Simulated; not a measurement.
# Rh6Ce2, r2SCAN: a self-consistent calculation at fixed positions

Program: an electronic-structure code (development build), plane waves with its own PAW datasets. The cell is strained, with displaced atoms. It was generated, and needn't be a real material.

## Input

Lengths are in Å, energies in eV and positions fractional. Keys for the starting density, mixing and convergence are left out.

```yaml
crystal:
  lattice:
    - [7.990905, 0.144139, 0.060271]
    - [0.07207, 4.027916, -0.010524]
    - [0.030136, -0.010524, 4.182462]
  atoms:
    - { symbol: Rh, position: [0.992565, 0.50358, 0.517936] }
    - { symbol: Rh, position: [0.540965, 0.481105, 0.489741] }
    - { symbol: Rh, position: [0.245589, 0.007595, 0.481185] }
    - { symbol: Rh, position: [0.757363, 0.028538, 0.51135] }
    - { symbol: Rh, position: [0.252305, 0.508376, 0.987424] }
    - { symbol: Rh, position: [0.741134, 0.479461, 0.997574] }
    - { symbol: Ce, position: [0.008047, 0.985994, 0.9591] }
    - { symbol: Ce, position: [0.487372, 0.99078, 0.005096] }
kpoints:
  mp_grid: { grid: [3, 5, 4], shift: [0.5, 0.0, 0.5] }
magnetization:
  spin_polarized: false
scf:
  occupations: { method: cold, width: 0.0823 }
  lower_state_search: standard
hamiltonian:
  pseudopotentials: { kind: paw }
  xc: r2scan
basis:
  ecutwfc: 500
```

## Result

- Free energy: -51675.2616 eV per cell, -6459.4077 eV per atom (its zero depends on the PAW datasets)
- Energy extrapolated to zero smearing: -51675.2609 eV per cell
- Valence electrons: 126
- k-points at the start of the run: 30
- Spin: not polarised

Electrons near each atom are the smooth valence density's integral over a sphere (radii in Å: Rh 1.40, Ce 1.40). The spheres may overlap, only waves up to 11 Å⁻¹ are summed, and the values aren't ionic charges.

| Atom | Electrons |
|---|---|
| Rh 1 | 16.35 |
| Rh 2 | 16.40 |
| Rh 3 | 16.32 |
| Rh 4 | 16.41 |
| Rh 5 | 16.36 |
| Rh 6 | 16.39 |
| Ce 7 | 9.67 |
| Ce 8 | 9.62 |

Long-wave Fourier components of the smooth valence density, as the integral over the cell of the density times exp(-iG·r), in electrons:

| h k l | d, Å | Re | Im |
|---|---|---|---|
| 1 0 0 | 7.986 | 0.59 | 3.39 |
| 0 0 1 | 4.182 | -12.4 | 2.88 |
| 0 1 0 | 4.026 | -12.5 | -4.18 |
| 2 0 0 | 3.993 | -14.2 | -5.37 |
| 1 0 1 | 3.728 | -3.71 | -0.57 |
| 1 0 -1 | 3.682 | -0.96 | -8.46 |
| 1 1 0 | 3.648 | 5.56 | -2.70 |
| 1 -1 0 | 3.544 | -2.93 | -6.26 |
| 2 0 1 | 2.910 | -11.6 | 4.24 |
| 0 1 -1 | 2.908 | -12.1 | 4.21 |
| 0 1 1 | 2.892 | -12.4 | 2.14 |
| 2 1 0 | 2.888 | -11.5 | 8.45 |
| 2 0 -1 | 2.867 | -10.7 | 2.07 |
| 2 -1 0 | 2.785 | -10.2 | 2.60 |

This state isn't known to be the ground state. Spin polarisation was switched off, and a magnetic state may lie much lower.
